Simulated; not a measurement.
# Bi2BrO4Lu, r2SCAN: a self-consistent calculation at fixed positions

Program: an electronic-structure code (development build), plane waves with its own PAW datasets. The cell is a known structure type with other elements put in, at an estimated volume. It was generated, and needn't be a real material.

## Input

Lengths are in Å, energies in eV and positions fractional. Keys for the starting density, mixing and convergence are left out.

```yaml
crystal:
  lattice:
    - [3.76103, 0.0, 0.0]
    - [0.0, 3.76103, 0.0]
    - [0.0, 0.0, 9.272175]
  atoms:
    - { symbol: Bi, position: [0.5, 0.5, 0.7428] }
    - { symbol: Bi, position: [0.5, 0.5, 0.2572] }
    - { symbol: Br, position: [0.0, 0.0, 0.5] }
    - { symbol: O, position: [0.5, 0.0, 0.86] }
    - { symbol: O, position: [0.0, 0.5, 0.86] }
    - { symbol: O, position: [0.5, 0.0, 0.14] }
    - { symbol: O, position: [0.0, 0.5, 0.14] }
    - { symbol: Lu, position: [0.0, 0.0, 0.0] }
kpoints:
  mp_grid: { grid: [5, 5, 2], shift: [0.5, 0.5, 0.0] }
magnetization:
  spin_polarized: false
scf:
  occupations: { method: fermi_dirac, width: 0.1049 }
  lower_state_search: "off"
hamiltonian:
  pseudopotentials: { kind: paw }
  xc: r2scan
total_charge: -2
basis:
  ecutwfc: 500
```

## Result

- Free energy: -44611.8586 eV per cell, -5576.4823 eV per atom (its zero depends on the PAW datasets)
- Energy extrapolated to zero smearing: -44611.8055 eV per cell
- Valence electrons: 88
- k-points at the start of the run: 12
- Spin: not polarised

Electrons near each atom are the smooth valence density's integral over a sphere (radii in Å: Bi 1.40, Br 1.40, O 0.95, Lu 1.40). The spheres may overlap, only waves up to 11 Å⁻¹ are summed, and the values aren't ionic charges.

| Atom | Electrons |
|---|---|
| Bi 1 | 13.13 |
| Bi 2 | 13.13 |
| Br 3 | 6.24 |
| O 4 | 5.85 |
| O 5 | 5.85 |
| O 6 | 5.85 |
| O 7 | 5.85 |
| Lu 8 | 23.25 |

Long-wave Fourier components of the smooth valence density, as its integral over the cell times exp(-iG·r), in electrons:

| h k l | d, Å | Re | Im |
|---|---|---|---|
| 0 0 1 | 9.272 | 31.0 | 0.00 |
| 0 0 2 | 4.636 | -0.20 | 0.00 |
| 0 1 0 | 3.761 | 3.96 | 0.00 |
| 1 0 0 | 3.761 | 3.96 | 0.00 |
| 0 1 1 | 3.485 | 15.9 | 0.00 |
| 0 1 -1 | 3.485 | 15.9 | 0.00 |
| 1 0 1 | 3.485 | 15.9 | 0.00 |
| 1 0 -1 | 3.485 | 15.9 | 0.00 |
| 0 0 3 | 3.091 | 0.71 | 0.00 |
| 0 1 2 | 2.921 | 35.0 | 0.00 |
| 0 1 -2 | 2.921 | 35.0 | 0.00 |
| 1 0 2 | 2.921 | 35.0 | 0.00 |
| 1 0 -2 | 2.921 | 35.0 | 0.00 |
| 1 1 0 | 2.659 | 15.3 | 0.00 |

This state isn't known to be the ground state.
